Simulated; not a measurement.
# Pb2O7N2F2, r2SCAN: a self-consistent calculation at fixed positions

Program: an electronic-structure code (development build), plane waves with its own PAW datasets. The cell is a slab in vacuum. It was generated, and needn't be a real material.

## Input

Lengths are in Å, energies in eV and positions fractional. Keys for the starting density, mixing and convergence are left out.

```yaml
crystal:
  lattice:
    - [5.049547, 0.0, 0.0]
    - [2.613693, -9.353856, 0.0]
    - [0.0, 0.0, 19.98556425]
  atoms:
    - { symbol: Pb, position: [0.162443, 0.674583, 0.44751915] }
    - { symbol: Pb, position: [0.976377, 0.00813, 0.55536949] }
    - { symbol: O, position: [0.387389, 0.534506, 0.55474168] }
    - { symbol: O, position: [0.08955, 0.144416, 0.44559546] }
    - { symbol: O, position: [0.817706, 0.352645, 0.57469302] }
    - { symbol: O, position: [0.329497, 0.320951, 0.42530698] }
    - { symbol: O, position: [0.750015, 0.497972, 0.48254605] }
    - { symbol: O, position: [0.38242, 0.184029, 0.52155347] }
    - { symbol: "N", position: [0.611615, 0.476726, 0.53750616] }
    - { symbol: "N", position: [0.283199, 0.208022, 0.46635764] }
    - { symbol: F, position: [0.887692, 0.757949, 0.5501152] }
    - { symbol: F, position: [0.770072, 0.939882, 0.44749818] }
    - { symbol: O, position: [0.358708, 0.857228, 0.50048418] }
kpoints:
  mp_grid: { grid: [4, 2, 1], shift: [0.5, 0.5, 0.0] }
magnetization:
  spin_polarized: false
scf:
  occupations: { method: methfessel_paxton, width: 0.0448 }
  lower_state_search: "off"
hamiltonian:
  pseudopotentials: { kind: paw }
  xc: r2scan
efield:
  axis: 3
  dipole_correction: true
basis:
  ecutwfc: 500
```

## Result

- Free energy: -30190.6403 eV per cell, -2322.3569 eV per atom (its zero depends on the PAW datasets)
- Energy extrapolated to zero smearing: -30190.6401 eV per cell
- Valence electrons: 94
- k-points at the start of the run: 4
- Spin: not polarised

Electrons near each atom are the smooth valence density's integral over a sphere (radii in Å: Pb 1.40, O 0.95, N 1.02, F 0.96). The spheres may overlap, only waves up to 11 Å⁻¹ are summed, and the values aren't ionic charges.

| Atom | Electrons |
|---|---|
| Pb 1 | 11.65 |
| Pb 2 | 11.68 |
| O 3 | 6.08 |
| O 4 | 5.69 |
| O 5 | 5.43 |
| O 6 | 5.56 |
| O 7 | 5.72 |
| O 8 | 6.02 |
| N 9 | 6.08 |
| N 10 | 6.07 |
| F 11 | 6.62 |
| F 12 | 6.58 |
| O 13 | 5.33 |

Long-wave Fourier components of the smooth valence density, as its integral over the cell times exp(-iG·r), in electrons:

| h k l | d, Å | Re | Im |
|---|---|---|---|
| 0 0 1 | 19.986 | -88.4 | 0.41 |
| 0 0 2 | 9.993 | 72.9 | -0.73 |
| 0 1 0 | 9.354 | 2.34 | 0.68 |
| 0 1 1 | 8.472 | -2.35 | -1.07 |
| 0 1 -1 | 8.472 | -2.45 | -1.10 |
| 0 1 2 | 6.829 | 2.49 | 2.20 |
| 0 1 -2 | 6.829 | 2.56 | 2.05 |
| 0 0 3 | 6.662 | -50.8 | 0.87 |
| 0 1 3 | 5.426 | -2.64 | -3.62 |
| 0 1 -3 | 5.426 | -2.50 | -3.03 |
| 0 0 4 | 4.996 | 26.8 | -0.85 |
| 1 1 0 | 4.887 | 10.6 | 7.41 |
| 1 0 0 | 4.863 | 10.5 | -6.38 |
| 1 1 1 | 4.747 | -5.61 | -0.53 |

This state isn't known to be the ground state.
